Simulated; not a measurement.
# Dy2N2, PBE: a self-consistent calculation at fixed positions

Program: an electronic-structure code (development build), plane waves with its own PAW datasets. The cell is a known structure type with other elements put in, at an estimated volume. It was generated, and needn't be a real material.

## Input

Lengths are in Å, energies in eV and positions fractional. Keys for the starting density, mixing and convergence are left out.

```yaml
crystal:
  lattice:
    - [4.73402512, 2.36701256, 2.36701256]
    - [2.36701256, 4.73402512, 2.36701256]
    - [2.36701256, 2.36701256, 4.73402512]
  atoms:
    - { symbol: Dy, position: [0.0, 0.0, 0.0], spin: 5.0 }
    - { symbol: Dy, position: [0.5, 0.5, 0.5], spin: -5.0 }
    - { symbol: "N", position: [0.25, 0.25, 0.25] }
    - { symbol: "N", position: [0.75, 0.75, 0.75] }
kpoints:
  mp_grid: { grid: [6, 6, 6], shift: [0.5, 0.5, 0.5] }
magnetization:
  spin_polarized: true
scf:
  occupations: { method: fermi_dirac, width: 0.0946 }
hamiltonian:
  pseudopotentials: { kind: paw }
  xc: pbe
basis:
  ecutwfc: 420
```

## Result

- Free energy: -21984.5603 eV per cell, -5496.1401 eV per atom (its zero depends on the PAW datasets)
- Energy extrapolated to zero smearing: -21984.4396 eV per cell
- Valence electrons: 50
- k-points at the start of the run: 28
- Spin: collinear
- Total spin moment of the cell: about 0.0 μB

Electrons near each atom are the smooth valence density's integral over a sphere (radii in Å: Dy 1.40, N 1.02). The spheres may overlap, only waves up to 11 Å⁻¹ are summed, and the values aren't ionic charges. The spin moments are the program's own, from other spheres that don't overlap.

| Atom | Electrons | Spin moment, μB |
|---|---|---|
| Dy 1 | 18.12 | 4.88 |
| Dy 2 | 18.12 | -4.88 |
| N 3 | 4.91 | 0.00 |
| N 4 | 4.91 | 0.00 |

Long-wave Fourier components of the smooth valence density, as its integral over the cell times exp(-iG·r), in electrons:

| h k l | d, Å | Re | Im |
|---|---|---|---|
| 2 2 2 | 2.733 | 17.0 | 0.00 |
| 0 1 1 | 2.733 | 17.0 | 0.00 |
| 1 0 1 | 2.733 | 17.0 | 0.00 |
| 1 1 0 | 2.733 | 17.0 | 0.00 |
| 1 1 2 | 2.367 | 26.0 | 0.00 |
| 1 2 1 | 2.367 | 26.0 | 0.00 |
| 2 1 1 | 2.367 | 26.0 | 0.00 |
| 3 3 2 | 1.674 | 15.9 | 0.00 |
| 0 1 -1 | 1.674 | 15.9 | 0.00 |
| 2 3 3 | 1.674 | 15.9 | 0.00 |
| 3 2 3 | 1.674 | 15.9 | 0.00 |
| 1 0 -1 | 1.674 | 15.9 | 0.00 |
| 1 -1 0 | 1.674 | 15.9 | 0.00 |
| 3 4 3 | 1.427 | 8.02 | 0.00 |

This state isn't known to be the ground state. An open f shell has many self-consistent states, and a run often ends in a higher one.
